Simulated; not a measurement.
# Lu4S8Mg2, PBE: a self-consistent calculation at fixed positions

Program: an electronic-structure code (development build), plane waves with its own PAW datasets. The cell is strained, with displaced atoms. It was generated, and needn't be a real material.

## Input

Lengths are in Å, energies in eV and positions fractional. Keys for the starting density, mixing and convergence are left out.

```yaml
crystal:
  lattice:
    - [-0.028484, 5.521268, 5.415892]
    - [5.439564, -0.02927, 5.416678]
    - [5.423008, 5.505498, -0.012714]
  atoms:
    - { symbol: Lu, position: [0.632918, 0.649979, 0.638578] }
    - { symbol: Lu, position: [0.162621, 0.605817, 0.623181] }
    - { symbol: Lu, position: [0.61441, 0.600305, 0.140936] }
    - { symbol: Lu, position: [0.611376, 0.141304, 0.625066] }
    - { symbol: S, position: [0.416911, 0.349128, 0.367637] }
    - { symbol: S, position: [0.361858, 0.88701, 0.874773] }
    - { symbol: S, position: [0.351672, 0.397203, 0.879592] }
    - { symbol: S, position: [0.920964, 0.346336, 0.845188] }
    - { symbol: S, position: [0.814064, 0.378392, 0.373806] }
    - { symbol: S, position: [0.86593, 0.86267, 0.893414] }
    - { symbol: S, position: [0.386991, 0.845778, 0.380426] }
    - { symbol: S, position: [0.866306, 0.856018, 0.387472] }
    - { symbol: Mg, position: [0.010714, 0.991449, 0.987472] }
    - { symbol: Mg, position: [0.260019, 0.232034, 0.258274] }
kpoints:
  mp_grid: { grid: [3, 3, 3], shift: [0.0, 0.0, 0.5] }
magnetization:
  spin_polarized: false
scf:
  occupations: { method: fermi_dirac }
  lower_state_search: "off"
hamiltonian:
  pseudopotentials: { kind: paw }
  xc: pbe
basis:
  ecutwfc: 420
```

## Result

- Free energy: -70017.1312 eV per cell, -5001.2237 eV per atom (its zero depends on the PAW datasets)
- Energy extrapolated to zero smearing: -70017.1312 eV per cell
- Valence electrons: 168
- k-points at the start of the run: 14
- Spin: not polarised

Electrons near each atom are the smooth valence density's integral over a sphere (radii in Å: Lu 1.40, S 1.32, Mg 1.40). The spheres may overlap, only waves up to 11 Å⁻¹ are summed, and the values aren't ionic charges.

| Atom | Electrons |
|---|---|
| Lu 1 | 22.92 |
| Lu 2 | 22.91 |
| Lu 3 | 23.02 |
| Lu 4 | 22.97 |
| S 5 | 5.57 |
| S 6 | 5.50 |
| S 7 | 5.47 |
| S 8 | 5.42 |
| S 9 | 5.56 |
| S 10 | 5.39 |
| S 11 | 5.49 |
| S 12 | 5.46 |
| Mg 13 | 9.41 |
| Mg 14 | 8.95 |

Long-wave Fourier components of the smooth valence density, as its integral over the cell times exp(-iG·r), in electrons:

| h k l | d, Å | Re | Im |
|---|---|---|---|
| 0 1 0 | 6.328 | -25.3 | 19.9 |
| 1 0 0 | 6.327 | -30.3 | 18.2 |
| 0 0 1 | 6.303 | -24.0 | 23.5 |
| 1 1 1 | 6.283 | -19.6 | -28.5 |
| 1 0 1 | 5.528 | 9.76 | 1.06 |
| 0 1 1 | 5.445 | 0.16 | 1.62 |
| 1 1 0 | 5.423 | 3.97 | 0.54 |
| 1 -1 0 | 3.895 | 17.1 | 0.99 |
| 0 1 -1 | 3.876 | 16.0 | -1.56 |
| 2 1 1 | 3.866 | 18.4 | 15.7 |
| 1 1 2 | 3.864 | 16.2 | 8.53 |
| 1 0 -1 | 3.847 | 15.8 | -2.69 |
| 1 2 1 | 3.838 | 16.5 | 16.7 |
| 1 -1 1 | 3.332 | 23.4 | -34.7 |

This state isn't known to be the ground state.
